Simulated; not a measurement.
# Cs2Au4Ru8, r2SCAN +U: a self-consistent calculation at fixed positions

Program: an electronic-structure code (development build), plane waves with its own PAW datasets. The cell is a known structure type with other elements put in, at an estimated volume. It was generated, and needn't be a real material.

## Input

Lengths are in Å, energies in eV and positions fractional. Keys for the starting density, mixing and convergence are left out.

```yaml
crystal:
  lattice:
    - [0.0, 7.028011, 0.0]
    - [7.028011, 0.0, 0.0]
    - [3.514005, 3.514005, -5.602449]
  atoms:
    - { symbol: Cs, position: [0.375, 0.125, 0.75] }
    - { symbol: Cs, position: [0.625, 0.875, 0.25] }
    - { symbol: Au, position: [0.5, 0.5, 0.0] }
    - { symbol: Au, position: [0.0, 0.5, 0.5] }
    - { symbol: Au, position: [0.0, 0.5, 0.0] }
    - { symbol: Au, position: [0.0, 0.0, 0.5] }
    - { symbol: Ru, position: [0.3447, 0.4758, 0.3436] }
    - { symbol: Ru, position: [0.9758, 0.3117, 0.8436] }
    - { symbol: Ru, position: [0.8117, 0.1806, 0.3436] }
    - { symbol: Ru, position: [0.6806, 0.8447, 0.8436] }
    - { symbol: Ru, position: [0.6553, 0.5242, 0.6564] }
    - { symbol: Ru, position: [0.0242, 0.6883, 0.1564] }
    - { symbol: Ru, position: [0.1883, 0.8194, 0.6564] }
    - { symbol: Ru, position: [0.3194, 0.1553, 0.1564] }
kpoints:
  mp_grid: { grid: [3, 3, 3], shift: [0.0, 0.0, 0.5] }
magnetization:
  spin_polarized: false
scf:
  occupations: { method: fermi_dirac, width: 0.0406 }
  lower_state_search: "off"
hamiltonian:
  pseudopotentials: { kind: paw }
  xc: r2scan
  hubbard:
    projectors: all-electron-ortho-atomic
    sites: [{ species: Ru, l: d, u_eff: 0.72 }]
basis:
  ecutwfc: 500
```

## Result

- Free energy: -111102.4777 eV per cell, -7935.8913 eV per atom (its zero depends on the PAW datasets)
- Energy extrapolated to zero smearing: -111102.4304 eV per cell
- Valence electrons: 222
- k-points at the start of the run: 6
- Spin: not polarised

Electrons near each atom are the smooth valence density's integral over a sphere (radii in Å: Cs 1.40, Au 1.40, Ru 1.40). The spheres may overlap, only waves up to 11 Å⁻¹ are summed, and the values aren't ionic charges.

| Atom | Electrons |
|---|---|
| Cs 1 | 6.83 |
| Cs 2 | 6.83 |
| Au 3 | 19.17 |
| Au 4 | 19.17 |
| Au 5 | 19.17 |
| Au 6 | 19.17 |
| Ru 7 | 15.72 |
| Ru 8 | 15.72 |
| Ru 9 | 15.72 |
| Ru 10 | 15.72 |
| Ru 11 | 15.72 |
| Ru 12 | 15.72 |
| Ru 13 | 15.72 |
| Ru 14 | 15.72 |

Eigenvalues of the Hubbard occupation matrices (for one spin):

- Ru 7 4d: 0.71 0.72 0.73 0.82 0.88
- Ru 8 4d: 0.71 0.72 0.73 0.82 0.88
- Ru 9 4d: 0.71 0.72 0.73 0.82 0.88
- Ru 10 4d: 0.71 0.72 0.73 0.82 0.88
- Ru 11 4d: 0.71 0.72 0.73 0.82 0.88
- Ru 12 4d: 0.71 0.72 0.73 0.82 0.88
- Ru 13 4d: 0.71 0.72 0.73 0.82 0.88
- Ru 14 4d: 0.71 0.72 0.73 0.82 0.88

Long-wave Fourier components of the smooth valence density, as its integral over the cell times exp(-iG·r), in electrons:

| h k l | d, Å | Re | Im |
|---|---|---|---|
| 0 1 1 | 5.954 | -34.6 | 0.00 |
| 1 0 1 | 5.954 | -34.6 | 0.00 |
| 0 1 0 | 5.954 | -34.6 | 0.00 |
| 1 0 0 | 5.954 | 34.6 | 0.00 |
| 1 1 0 | 3.718 | -3.85 | 0.00 |
| 1 1 2 | 3.718 | 3.85 | 0.00 |
| 1 -1 1 | 3.718 | 3.85 | 0.00 |
| 1 -1 -1 | 3.718 | -3.85 | 0.00 |
| 0 2 1 | 3.514 | -47.7 | 0.00 |
| 2 0 1 | 3.514 | 47.7 | 0.00 |
| 0 1 2 | 3.298 | -4.56 | 0.00 |
| 0 1 -1 | 3.298 | -4.56 | 0.00 |
| 1 0 2 | 3.298 | 4.56 | 0.00 |
| 1 0 -1 | 3.298 | -4.56 | 0.00 |

This state isn't known to be the ground state.
